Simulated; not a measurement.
# Ca4I2P2, a composed functional: a self-consistent calculation at fixed positions

Program: an electronic-structure code (development build), plane waves with its own PAW datasets. The cell is strained, with displaced atoms. It was generated, and needn't be a real material.

## Input

Lengths are in Å, energies in eV and positions fractional. Keys for the starting density, mixing and convergence are left out.

```yaml
crystal:
  lattice:
    - [6.693887, 3.840421, -0.056806]
    - [-2.152453, 3.703862, -0.079289]
    - [2.250588, 1.134156, 7.344193]
  atoms:
    - { symbol: Ca, position: [0.275153, 0.537866, 0.68205] }
    - { symbol: Ca, position: [0.772646, 0.022724, 0.687463] }
    - { symbol: Ca, position: [0.216433, 0.992973, 0.288135] }
    - { symbol: Ca, position: [0.735648, 0.465769, 0.313791] }
    - { symbol: I, position: [0.003412, 0.033634, 0.013485] }
    - { symbol: I, position: [0.516849, 0.507463, 0.992016] }
    - { symbol: P, position: [0.019123, 0.517045, 0.479831] }
    - { symbol: P, position: [0.517186, 0.96509, 0.498146] }
kpoints:
  mp_grid: { grid: [2, 3, 1], shift: [0, 0, 0] }
magnetization:
  spin_polarized: false
scf:
  occupations: { method: fermi_dirac, width: 0.0107 }
hamiltonian:
  pseudopotentials: { kind: paw }
  xc: { exchange: pbe, correlation: pbe, exx: { coeff: 0.144 } }
basis:
  ecutwfc: 420
```

## Result

The hybrid ran on the mesh above. Its free energy and density were then corrected to a 3×4×3 mesh, by adding the change that a PBE run showed between the two meshes.

- Free energy: -23823.4424 eV per cell, -2977.9303 eV per atom (its zero depends on the PAW datasets)
- Valence electrons: 84
- k-points at the start of the run: 4
- Spin: not polarised

Electrons near each atom are the smooth valence density's integral over a sphere (radii in Å: Ca 1.40, I 1.40, P 1.39). The spheres may overlap, only waves up to 11 Å⁻¹ are summed, and the values aren't ionic charges.

| Atom | Electrons |
|---|---|
| Ca 1 | 8.40 |
| Ca 2 | 8.39 |
| Ca 3 | 8.42 |
| Ca 4 | 8.44 |
| I 5 | 15.17 |
| I 6 | 15.15 |
| P 7 | 4.55 |
| P 8 | 4.53 |

Long-wave Fourier components of the smooth valence density, as the integral over the cell of the density times exp(-iG·r), in electrons:

| h k l | d, Å | Re | Im |
|---|---|---|---|
| 0 0 1 | 7.359 | 9.23 | -1.69 |
| 1 0 0 | 7.319 | 0.94 | 1.44 |
| 1 0 1 | 6.280 | -0.51 | -3.38 |
| 1 0 -1 | 4.522 | 0.53 | 3.42 |
| 0 1 0 | 4.282 | -0.06 | -1.56 |
| 1 0 2 | 3.808 | -3.08 | -0.43 |
| 2 0 1 | 3.791 | 19.9 | -2.70 |
| 0 1 -1 | 3.762 | 2.61 | -1.17 |
| 1 1 0 | 3.706 | 25.8 | -4.52 |
| 1 -1 0 | 3.685 | 17.8 | 2.59 |
| 0 0 2 | 3.679 | 9.81 | -1.90 |
| 2 0 0 | 3.659 | 4.13 | -4.25 |
| 0 1 1 | 3.643 | -0.88 | -4.13 |
| 1 -1 1 | 3.581 | 5.05 | -1.30 |

This state isn't known to be the ground state.
